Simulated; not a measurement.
# Ag, PBE with spin-orbit coupling: a self-consistent calculation at fixed positions

Program: an electronic-structure code (development build), plane waves with its own PAW datasets. The cell is a known structure type with other elements put in, at an estimated volume. It was generated, and needn't be a real material.

## Input

Lengths are in Å, energies in eV and positions fractional. Keys for the starting density, mixing and convergence are left out.

```yaml
crystal:
  lattice:
    - [0.0, 2.096251, 2.096251]
    - [2.096251, 0.0, 2.096251]
    - [2.096251, 2.096251, 0.0]
  atoms:
    - { symbol: Ag, position: [0.0, 0.0, 0.0] }
kpoints:
  mp_grid: { grid: [7, 7, 7], shift: [0.0, 0.0, 0.0] }
magnetization:
  noncollinear: true
  spin_orbit: true
scf:
  occupations: { method: cold, width: 0.0127 }
hamiltonian:
  pseudopotentials: { kind: paw_fr }
  xc: pbe
basis:
  ecutwfc: 420
```

## Result

- Free energy: -7592.9463 eV per cell, -7592.9463 eV per atom (its zero depends on the PAW datasets)
- Energy extrapolated to zero smearing: -7592.9462 eV per cell
- Valence electrons: 19
- k-points at the start of the run: 20
- Spin: spinor wavefunctions, with every site's spin moment under 0.01 μB

Electrons near each atom are the smooth valence density's integral over a sphere (radii in Å: Ag 1.40). The spheres may overlap, only waves up to 11 Å⁻¹ are summed, and the values aren't ionic charges.

| Atom | Electrons |
|---|---|
| Ag 1 | 18.02 |

Long-wave Fourier components of the smooth valence density, as its integral over the cell times exp(-iG·r), in electrons:

| h k l | d, Å | Re | Im |
|---|---|---|---|
| 0 0 1 | 2.421 | 10.5 | 0.00 |
| 0 1 0 | 2.421 | 10.5 | 0.00 |
| 1 0 0 | 2.421 | 10.5 | 0.00 |
| 1 1 1 | 2.421 | 10.5 | 0.00 |
| 0 1 1 | 2.096 | 8.90 | 0.00 |
| 1 0 1 | 2.096 | 8.90 | 0.00 |
| 1 1 0 | 2.096 | 8.90 | 0.00 |
| 0 1 -1 | 1.482 | 4.92 | 0.00 |
| 1 0 -1 | 1.482 | 4.92 | 0.00 |
| 1 1 2 | 1.482 | 4.92 | 0.00 |
| 1 2 1 | 1.482 | 4.92 | 0.00 |
| 1 -1 0 | 1.482 | 4.92 | 0.00 |
| 2 1 1 | 1.482 | 4.92 | 0.00 |
| 0 1 2 | 1.264 | 3.20 | 0.00 |

This state isn't known to be the ground state.
